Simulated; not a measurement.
# Pd2InDy, PBE0: a self-consistent calculation at fixed positions

Program: an electronic-structure code (development build), plane waves with its own PAW datasets. The cell matches entry 1524285 of the Crystallography Open Database, at 1.032 times its volume per atom.

## Input

Lengths are in Å, energies in eV and positions fractional. Keys for the starting density, mixing and convergence are left out.

```yaml
crystal:
  lattice:
    - [0.0, 3.395158, 3.395158]
    - [3.395158, 0.0, 3.395158]
    - [3.395158, 3.395158, 0.0]
  atoms:
    - { symbol: Pd, position: [0.25, 0.25, 0.25], spin: 1.0 }
    - { symbol: Pd, position: [0.75, 0.75, 0.75], spin: -1.0 }
    - { symbol: In, position: [0.0, 0.0, 0.0], spin: 0.0 }
    - { symbol: Dy, position: [0.5, 0.5, 0.5], spin: 5.0 }
kpoints:
  mp_grid: { grid: [3, 3, 3], shift: [0, 0, 0] }
magnetization:
  spin_polarized: true
scf:
  occupations: { method: fermi_dirac }
hamiltonian:
  pseudopotentials: { kind: paw }
  xc: pbe0
basis:
  ecutwfc: 420
```

## Result

The hybrid ran on the mesh above. Its free energy and density were then corrected to a 5×5×5 mesh, by adding the change that a PBE run showed between the two meshes.

- Free energy: -30158.6191 eV per cell, -7539.6548 eV per atom (its zero depends on the PAW datasets)
- Valence electrons: 69
- Spin: collinear
- Total spin moment of the cell: about 5.4 μB

Electrons near each atom are the smooth valence density's integral over a sphere (radii in Å: Pd 1.40, In 1.40, Dy 1.40). The spheres may overlap, only waves up to 11 Å⁻¹ are summed, and the values aren't ionic charges. The spin moments are the program's own, from other spheres that don't overlap.

| Atom | Electrons | Spin moment, μB |
|---|---|---|
| Pd 1 | 17.34 | 0.04 |
| Pd 2 | 17.34 | 0.04 |
| In 3 | 11.51 | 0.01 |
| Dy 4 | 17.72 | 5.08 |

Long-wave Fourier components of the smooth valence density, as the integral over the cell of the density times exp(-iG·r), in electrons:

| h k l | d, Å | Re | Im |
|---|---|---|---|
| 0 0 1 | 3.920 | -5.45 | 0.00 |
| 0 1 0 | 3.920 | -5.45 | 0.00 |
| 1 0 0 | 3.920 | -5.45 | 0.00 |
| 1 1 1 | 3.920 | -5.45 | 0.00 |
| 0 1 1 | 3.395 | -3.72 | 0.00 |
| 1 0 1 | 3.395 | -3.74 | 0.00 |
| 1 1 0 | 3.395 | -3.74 | 0.00 |
| 0 1 -1 | 2.401 | 35.2 | 0.00 |
| 1 0 -1 | 2.401 | 35.2 | 0.00 |
| 1 1 2 | 2.401 | 35.2 | 0.00 |
| 1 2 1 | 2.401 | 35.2 | 0.00 |
| 1 -1 0 | 2.401 | 35.2 | 0.00 |
| 2 1 1 | 2.401 | 35.2 | 0.00 |
| 0 1 2 | 2.047 | -3.86 | 0.00 |

This state isn't known to be the ground state. The atoms' spin moments are those before the correction to the finer mesh. A hybrid can settle in a wrong state on a partly filled d or f shell, so these values are doubtful.
